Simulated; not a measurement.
# NaLi5Sn4, PBEsol: a self-consistent calculation at fixed positions

Program: an electronic-structure code (development build), plane waves with its own PAW datasets. The cell is strained, with displaced atoms. It was generated, and needn't be a real material.

## Input

Lengths are in Å, energies in eV and positions fractional. Keys for the starting density, mixing and convergence are left out.

```yaml
crystal:
  lattice:
    - [4.738726, 0.007187, 0.007443]
    - [-2.363139, 4.002912, 0.005009]
    - [-2.35058, 1.354539, 10.709479]
  atoms:
    - { symbol: Na, position: [0.51641, 0.519384, 0.476746] }
    - { symbol: Li, position: [0.617473, 0.432143, 0.7539] }
    - { symbol: Li, position: [0.913257, 0.045409, 0.797344] }
    - { symbol: Sn, position: [0.750879, 0.239254, 0.307478] }
    - { symbol: Sn, position: [0.718678, 0.353037, 0.02844] }
    - { symbol: Li, position: [0.839394, 0.12812, 0.556286] }
    - { symbol: Sn, position: [0.277114, 0.776923, 0.660229] }
    - { symbol: Li, position: [0.069913, 0.902981, 0.176422] }
    - { symbol: Sn, position: [0.339493, 0.681214, 0.925311] }
    - { symbol: Li, position: [0.115044, 0.853939, 0.402154] }
kpoints:
  mp_grid: { grid: [5, 5, 2], shift: [0.5, 0.0, 0.5] }
magnetization:
  spin_polarized: false
scf:
  occupations: { method: gaussian, width: 0.0115 }
  lower_state_search: "off"
hamiltonian:
  pseudopotentials: { kind: paw }
  xc: pbesol
basis:
  ecutwfc: 420
```

## Result

- Free energy: -26291.8119 eV per cell, -2629.1812 eV per atom (its zero depends on the PAW datasets)
- Energy extrapolated to zero smearing: -26291.8119 eV per cell
- Valence electrons: 80
- k-points at the start of the run: 25
- Spin: not polarised

Electrons near each atom are the smooth valence density's integral over a sphere (radii in Å: Na 1.40, Li 1.40, Sn 1.40). The spheres may overlap, only waves up to 11 Å⁻¹ are summed, and the values aren't ionic charges.

| Atom | Electrons |
|---|---|
| Na 1 | 8.38 |
| Li 2 | 2.74 |
| Li 3 | 2.68 |
| Sn 4 | 12.29 |
| Sn 5 | 12.29 |
| Li 6 | 2.81 |
| Sn 7 | 12.39 |
| Li 8 | 2.57 |
| Sn 9 | 12.32 |
| Li 10 | 2.80 |

Long-wave Fourier components of the smooth valence density, as its integral over the cell times exp(-iG·r), in electrons:

| h k l | d, Å | Re | Im |
|---|---|---|---|
| 0 0 1 | 10.710 | 1.66 | 3.49 |
| 0 0 2 | 5.355 | 8.18 | 5.00 |
| 1 0 0 | 4.054 | -11.5 | 4.29 |
| 1 -1 -1 | 4.041 | -0.61 | -0.58 |
| 0 1 0 | 3.974 | -10.5 | 1.84 |
| 1 0 -1 | 3.954 | -18.2 | 7.07 |
| 1 -1 0 | 3.949 | -22.0 | -0.46 |
| 0 1 1 | 3.891 | -23.4 | -2.66 |
| 1 0 1 | 3.648 | 18.1 | -1.96 |
| 1 -1 -2 | 3.632 | 14.3 | -2.45 |
| 0 1 -1 | 3.579 | 13.4 | -1.24 |
| 0 0 3 | 3.570 | 16.9 | 3.96 |
| 1 -1 1 | 3.441 | -14.7 | -1.13 |
| 1 0 -2 | 3.439 | -6.24 | 4.36 |

This state isn't known to be the ground state.
